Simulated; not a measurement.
# Ru4Tb2Si4, PBE: a self-consistent calculation at fixed positions

Program: an electronic-structure code (development build), plane waves with its own PAW datasets. The cell is strained, with displaced atoms. It was generated, and needn't be a real material.

## Input

Lengths are in Å, energies in eV and positions fractional. Keys for the starting density, mixing and convergence are left out.

```yaml
crystal:
  lattice:
    - [-2.235583, 1.974242, 4.940965]
    - [4.337171, 0.025219, -0.069037]
    - [2.286021, 6.105928, -4.998533]
  atoms:
    - { symbol: Ru, position: [0.129007, 0.236794, 0.627607] }
    - { symbol: Ru, position: [0.621353, 0.240215, 0.120186] }
    - { symbol: Ru, position: [0.380076, 0.74853, 0.875617] }
    - { symbol: Ru, position: [0.864113, 0.7453, 0.366539] }
    - { symbol: Tb, position: [0.000717, 0.00134, 2.9e-05] }
    - { symbol: Tb, position: [0.500554, 0.989526, 0.499777] }
    - { symbol: Si, position: [0.062149, 0.377128, 0.323648] }
    - { symbol: Si, position: [0.546817, 0.371008, 0.812416] }
    - { symbol: Si, position: [0.450137, 0.637542, 0.187319] }
    - { symbol: Si, position: [0.936595, 0.62121, 0.688952] }
kpoints:
  mp_grid: { grid: [4, 5, 3], shift: [0.5, 0.0, 0.5] }
magnetization:
  spin_polarized: false
scf:
  occupations: { method: fermi_dirac }
  lower_state_search: "off"
hamiltonian:
  pseudopotentials: { kind: paw }
  xc: pbe
basis:
  ecutwfc: 420
```

## Result

- Free energy: -45943.2098 eV per cell, -4594.3210 eV per atom (its zero depends on the PAW datasets)
- Energy extrapolated to zero smearing: -45942.3135 eV per cell
- Valence electrons: 118
- k-points at the start of the run: 30
- Spin: not polarised

Electrons near each atom are the smooth valence density's integral over a sphere (radii in Å: Ru 1.40, Tb 1.40, Si 1.40). The spheres may overlap, only waves up to 11 Å⁻¹ are summed, and the values aren't ionic charges.

| Atom | Electrons |
|---|---|
| Ru 1 | 15.43 |
| Ru 2 | 15.39 |
| Ru 3 | 15.39 |
| Ru 4 | 15.40 |
| Tb 5 | 16.82 |
| Tb 6 | 16.82 |
| Si 7 | 3.83 |
| Si 8 | 4.01 |
| Si 9 | 3.99 |
| Si 10 | 3.75 |

Long-wave Fourier components of the smooth valence density, as its integral over the cell times exp(-iG·r), in electrons:

| h k l | d, Å | Re | Im |
|---|---|---|---|
| 0 0 1 | 7.510 | 0.91 | -0.01 |
| 1 0 0 | 5.058 | -1.60 | 0.43 |
| 1 0 -1 | 4.919 | -22.6 | 0.23 |
| 1 -1 -1 | 4.015 | 21.3 | -1.07 |
| 0 1 0 | 3.921 | 23.5 | 0.91 |
| 0 0 2 | 3.755 | 21.3 | 0.18 |
| 1 -1 0 | 3.748 | 1.29 | 1.10 |
| 0 1 1 | 3.743 | 1.22 | -0.56 |
| 1 0 1 | 3.719 | 22.9 | 0.05 |
| 1 0 -2 | 3.557 | -0.49 | 0.04 |
| 1 -1 -2 | 3.364 | -0.39 | 1.20 |
| 0 1 -1 | 3.259 | -0.76 | -0.97 |
| 0 1 2 | 2.973 | -10.9 | -2.55 |
| 1 -1 1 | 2.938 | -10.9 | 0.07 |

This state isn't known to be the ground state.
